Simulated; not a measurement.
# Lu, r2SCAN: a self-consistent calculation at fixed positions

Program: an electronic-structure code (development build), plane waves with its own PAW datasets. The system is an isolated atom, molecule or cluster in a periodic box.

## Input

Lengths are in Å, energies in eV and positions fractional. Keys for the starting density, mixing and convergence are left out.

```yaml
crystal:
  lattice:
    - [10.484474, 0.0, 0.0]
    - [0.0, 9.755816, 0.0]
    - [0.0, 0.0, 10.157397]
  atoms:
    - { symbol: Lu, position: [0.977525, 0.191566, 0.175351] }
kpoints:
  mp_grid: { grid: [1, 1, 1], shift: [0.0, 0.0, 0.0] }
magnetization:
  spin_polarized: false
scf:
  occupations: { method: fermi_dirac }
  lower_state_search: "off"
hamiltonian:
  pseudopotentials: { kind: paw }
  xc: r2scan
basis:
  ecutwfc: 500
```

## Result

- Free energy: -14738.9672 eV per cell, -14738.9672 eV per atom (its zero depends on the PAW datasets)
- Energy extrapolated to zero smearing: -14738.8037 eV per cell
- Valence electrons: 25
- k-points at the start of the run: 1
- Spin: not polarised

Electrons near each atom are the smooth valence density's integral over a sphere (radii in Å: Lu 1.40). The spheres may overlap, only waves up to 11 Å⁻¹ are summed, and the values aren't ionic charges.

| Atom | Electrons |
|---|---|
| Lu 1 | 22.69 |

Long-wave Fourier components of the smooth valence density, as its integral over the cell times exp(-iG·r), in electrons:

| h k l | d, Å | Re | Im |
|---|---|---|---|
| 1 0 0 | 10.485 | 23.7 | 3.37 |
| 0 0 1 | 10.157 | 10.8 | -21.3 |
| 0 1 0 | 9.756 | 8.52 | -22.2 |
| 1 0 1 | 7.295 | 13.1 | -18.8 |
| 1 0 -1 | 7.295 | 7.38 | 21.7 |
| 1 1 0 | 7.142 | 11.1 | -19.9 |
| 1 -1 0 | 7.142 | 5.11 | 22.2 |
| 0 1 1 | 7.036 | -15.3 | -16.9 |
| 0 1 -1 | 7.036 | 22.6 | -2.32 |
| 1 1 1 | 5.842 | -12.3 | -18.2 |
| 1 1 -1 | 5.842 | 22.0 | 0.86 |
| 1 -1 1 | 5.842 | 21.3 | 5.29 |
| 1 -1 -1 | 5.842 | -16.9 | 14.1 |
| 2 0 0 | 5.242 | 20.5 | 5.96 |

This state isn't known to be the ground state.
